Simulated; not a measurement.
# Cr3O6B2Cu5, PBE: a self-consistent calculation at fixed positions

Program: an electronic-structure code (development build), plane waves with its own PAW datasets. The cell is a stack of two films. It was generated, and needn't be a real material.

## Input

Lengths are in Å, energies in eV and positions fractional. Keys for the starting density, mixing and convergence are left out.

```yaml
crystal:
  lattice:
    - [4.670363, 0.003742, -0.009845]
    - [2.331939, -4.034755, 0.002663]
    - [-0.01965, -0.017484, 9.346139]
  atoms:
    - { symbol: Cr, position: [0.776619, 0.251173, 0.301198] }
    - { symbol: Cr, position: [0.440721, 0.92857, 0.063402] }
    - { symbol: O, position: [0.092095, 0.314195, 0.1894] }
    - { symbol: O, position: [0.811945, 0.904058, 0.188006] }
    - { symbol: O, position: [0.420748, 0.595589, 0.185348] }
    - { symbol: O, position: [0.441202, 0.23593, 0.430259] }
    - { symbol: O, position: [0.749449, 0.631082, 0.429622] }
    - { symbol: O, position: [0.149666, 0.930169, 0.439421] }
    - { symbol: B, position: [0.114839, 0.611443, 0.190908] }
    - { symbol: B, position: [0.453641, 0.929963, 0.436051] }
    - { symbol: Cr, position: [0.838661, 0.367505, 0.617019] }
    - { symbol: Cu, position: [0.47643, 0.054417, 0.73394] }
    - { symbol: Cu, position: [0.467904, 0.562672, 0.885946] }
    - { symbol: Cu, position: [0.993681, 0.54158, 0.881225] }
    - { symbol: Cu, position: [0.153324, 0.720603, 0.685803] }
    - { symbol: Cu, position: [0.98738, 0.057673, 0.890013] }
kpoints:
  mp_grid: { grid: [5, 5, 2], shift: [0.5, 0.0, 0.5] }
magnetization:
  spin_polarized: false
scf:
  occupations: { method: fermi_dirac }
  lower_state_search: "off"
hamiltonian:
  pseudopotentials: { kind: paw }
  xc: pbe
total_charge: -2
basis:
  ecutwfc: 420
```

## Result

- Free energy: -46947.7841 eV per cell, -2934.2365 eV per atom (its zero depends on the PAW datasets)
- Energy extrapolated to zero smearing: -46947.4070 eV per cell
- Valence electrons: 181
- k-points at the start of the run: 25
- Spin: not polarised

Electrons near each atom are the smooth valence density's integral over a sphere (radii in Å: Cr 1.40, O 0.95, B 1.15, Cu 1.40). The spheres may overlap, only waves up to 11 Å⁻¹ are summed, and the values aren't ionic charges.

| Atom | Electrons |
|---|---|
| Cr 1 | 14.26 |
| Cr 2 | 13.64 |
| O 3 | 5.87 |
| O 4 | 5.95 |
| O 5 | 5.93 |
| O 6 | 5.84 |
| O 7 | 5.88 |
| O 8 | 5.82 |
| B 9 | 4.98 |
| B 10 | 5.09 |
| Cr 11 | 13.15 |
| Cu 12 | 18.54 |
| Cu 13 | 19.14 |
| Cu 14 | 19.01 |
| Cu 15 | 18.80 |
| Cu 16 | 19.01 |

Long-wave Fourier components of the smooth valence density, as its integral over the cell times exp(-iG·r), in electrons:

| h k l | d, Å | Re | Im |
|---|---|---|---|
| 0 0 1 | 9.346 | 19.9 | 35.9 |
| 0 0 2 | 4.673 | -22.0 | 22.5 |
| 1 0 0 | 4.045 | 6.73 | -4.06 |
| 1 1 0 | 4.040 | 14.1 | -9.04 |
| 0 1 0 | 4.037 | -0.94 | 4.71 |
| 1 0 -1 | 3.720 | -15.4 | -16.4 |
| 0 1 1 | 3.711 | -14.0 | 5.66 |
| 1 1 -1 | 3.711 | 6.35 | -4.50 |
| 1 1 1 | 3.706 | -7.16 | -2.73 |
| 1 0 1 | 3.705 | 16.0 | -0.35 |
| 0 1 -1 | 3.701 | 11.6 | 15.3 |
| 0 0 3 | 3.115 | -7.25 | 13.3 |
| 1 0 -2 | 3.067 | 8.11 | -9.07 |
| 0 1 2 | 3.060 | 4.56 | -6.58 |

This state isn't known to be the ground state.
